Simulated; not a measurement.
# KRh3, r2SCAN: a self-consistent calculation at fixed positions

Program: an electronic-structure code (development build), plane waves with its own PAW datasets. The cell is a known structure type with other elements put in, at an estimated volume. It was generated, and needn't be a real material.

## Input

Lengths are in Å, energies in eV and positions fractional. Keys for the starting density, mixing and convergence are left out.

```yaml
crystal:
  lattice:
    - [4.349589, 0.0, 0.0]
    - [0.0, 4.349589, 0.0]
    - [0.0, 0.0, 4.349589]
  atoms:
    - { symbol: K, position: [0.0, 0.0, 0.0] }
    - { symbol: Rh, position: [0.0, 0.5, 0.5] }
    - { symbol: Rh, position: [0.5, 0.0, 0.5] }
    - { symbol: Rh, position: [0.5, 0.5, 0.0] }
kpoints:
  mp_grid: { grid: [4, 4, 4], shift: [0.0, 0.0, 0.0] }
magnetization:
  spin_polarized: false
scf:
  occupations: { method: fermi_dirac }
  lower_state_search: "off"
hamiltonian:
  pseudopotentials: { kind: paw }
  xc: r2scan
basis:
  ecutwfc: 500
```

## Result

- Free energy: -20783.4793 eV per cell, -5195.8698 eV per atom (its zero depends on the PAW datasets)
- Energy extrapolated to zero smearing: -20783.3529 eV per cell
- Valence electrons: 60
- k-points at the start of the run: 10
- Spin: not polarised

Electrons near each atom are the smooth valence density's integral over a sphere (radii in Å: K 1.40, Rh 1.40). The spheres may overlap, only waves up to 11 Å⁻¹ are summed, and the values aren't ionic charges.

| Atom | Electrons |
|---|---|
| K 1 | 8.06 |
| Rh 2 | 15.85 |
| Rh 3 | 15.85 |
| Rh 4 | 15.85 |

Long-wave Fourier components of the smooth valence density, as its integral over the cell times exp(-iG·r), in electrons:

| h k l | d, Å | Re | Im |
|---|---|---|---|
| 0 0 1 | 4.350 | -6.89 | 0.00 |
| 0 1 0 | 4.350 | -6.89 | 0.00 |
| 1 0 0 | 4.350 | -6.89 | 0.00 |
| 0 1 1 | 3.076 | -5.75 | 0.00 |
| 0 1 -1 | 3.076 | -5.75 | 0.00 |
| 1 0 1 | 3.076 | -5.75 | 0.00 |
| 1 0 -1 | 3.076 | -5.75 | 0.00 |
| 1 1 0 | 3.076 | -5.75 | 0.00 |
| 1 -1 0 | 3.076 | -5.75 | 0.00 |
| 1 1 1 | 2.511 | 31.2 | 0.00 |
| 1 1 -1 | 2.511 | 31.2 | 0.00 |
| 1 -1 1 | 2.511 | 31.2 | 0.00 |
| 1 -1 -1 | 2.511 | 31.2 | 0.00 |
| 0 0 2 | 2.175 | 26.1 | 0.00 |

This state isn't known to be the ground state.
